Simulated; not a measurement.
# CdCrF6Sn2S2Ru3, PBEsol +U: a self-consistent calculation at fixed positions

Program: an electronic-structure code (development build), plane waves with its own PAW datasets. The cell is a stack of two films. It was generated, and needn't be a real material.

## Input

Lengths are in Å, energies in eV and positions fractional. Keys for the starting density, mixing and convergence are left out.

```yaml
crystal:
  lattice:
    - [5.381796, -0.018944, 0.047056]
    - [2.681755, -4.882716, 0.030587]
    - [0.085191, -0.01446, 9.591281]
  atoms:
    - { symbol: Cd, position: [0.335271, 0.142914, 0.151766] }
    - { symbol: Cr, position: [0.623693, 0.538414, 0.371625] }
    - { symbol: F, position: [0.29769, 0.512443, 0.03123] }
    - { symbol: F, position: [0.43727, 0.318823, 0.325733] }
    - { symbol: F, position: [0.860859, 0.412832, 0.207947] }
    - { symbol: F, position: [0.358655, 0.817345, 0.272364] }
    - { symbol: F, position: [0.831954, 0.727358, 0.395687] }
    - { symbol: F, position: [0.790743, 0.929257, 0.090985] }
    - { symbol: Sn, position: [0.624041, 0.072164, 0.890576] }
    - { symbol: S, position: [0.251723, 0.723545, 0.75057] }
    - { symbol: S, position: [0.666777, 0.127946, 0.547808] }
    - { symbol: Ru, position: [0.454238, 0.907484, 0.652856] }
    - { symbol: Ru, position: [0.631358, 0.58585, 0.892832] }
    - { symbol: Ru, position: [0.13578, 0.068581, 0.89189] }
    - { symbol: Sn, position: [0.991986, 0.386202, 0.664221] }
kpoints:
  mp_grid: { grid: [4, 4, 2], shift: [0.5, 0.5, 0.5] }
magnetization:
  spin_polarized: false
scf:
  occupations: { method: fermi_dirac }
  lower_state_search: "off"
hamiltonian:
  pseudopotentials: { kind: paw }
  xc: pbesol
  hubbard:
    projectors: all-electron-ortho-atomic
    sites: [{ species: Cr, l: d, u: 7.43, j: 0.77 }]
basis:
  ecutwfc: 420
```

## Result

- Free energy: -47443.4791 eV per cell, -3162.8986 eV per atom (its zero depends on the PAW datasets)
- Energy extrapolated to zero smearing: -47443.3296 eV per cell
- Valence electrons: 164
- k-points at the start of the run: 16
- Spin: not polarised

Electrons near each atom are the smooth valence density's integral over a sphere (radii in Å: Cd 1.40, Cr 1.40, F 0.96, Sn 1.40, S 1.32, Ru 1.40). The spheres may overlap, only waves up to 11 Å⁻¹ are summed, and the values aren't ionic charges.

| Atom | Electrons |
|---|---|
| Cd 1 | 18.77 |
| Cr 2 | 13.92 |
| F 3 | 6.59 |
| F 4 | 6.70 |
| F 5 | 6.68 |
| F 6 | 6.75 |
| F 7 | 6.66 |
| F 8 | 6.64 |
| Sn 9 | 12.37 |
| S 10 | 5.98 |
| S 11 | 5.17 |
| Ru 12 | 15.57 |
| Ru 13 | 15.09 |
| Ru 14 | 15.34 |
| Sn 15 | 12.23 |

Eigenvalues of the Hubbard occupation matrices (for one spin):

- Cr 2 3d: 0.07 0.12 0.18 0.85 0.95

Long-wave Fourier components of the smooth valence density, as its integral over the cell times exp(-iG·r), in electrons:

| h k l | d, Å | Re | Im |
|---|---|---|---|
| 0 0 1 | 9.590 | 19.6 | 3.99 |
| 0 1 0 | 4.873 | 7.62 | -6.48 |
| 0 0 2 | 4.795 | -14.2 | 9.28 |
| 1 1 0 | 4.714 | -21.2 | -30.3 |
| 1 0 0 | 4.708 | -31.1 | 0.57 |
| 0 1 1 | 4.350 | 9.12 | 1.03 |
| 0 1 -1 | 4.339 | 21.2 | -22.1 |
| 1 1 1 | 4.259 | 13.6 | 8.21 |
| 1 0 1 | 4.250 | -2.21 | -2.74 |
| 1 0 -1 | 4.203 | 1.10 | -20.2 |
| 1 1 -1 | 4.203 | -11.0 | 1.69 |
| 0 1 2 | 3.423 | -11.5 | -13.0 |
| 0 1 -2 | 3.413 | 14.5 | 18.0 |
| 1 1 2 | 3.390 | 12.4 | 49.2 |

A later search on this cell and these settings reached a state 3.5 meV per atom lower, so the state above isn't the ground state.
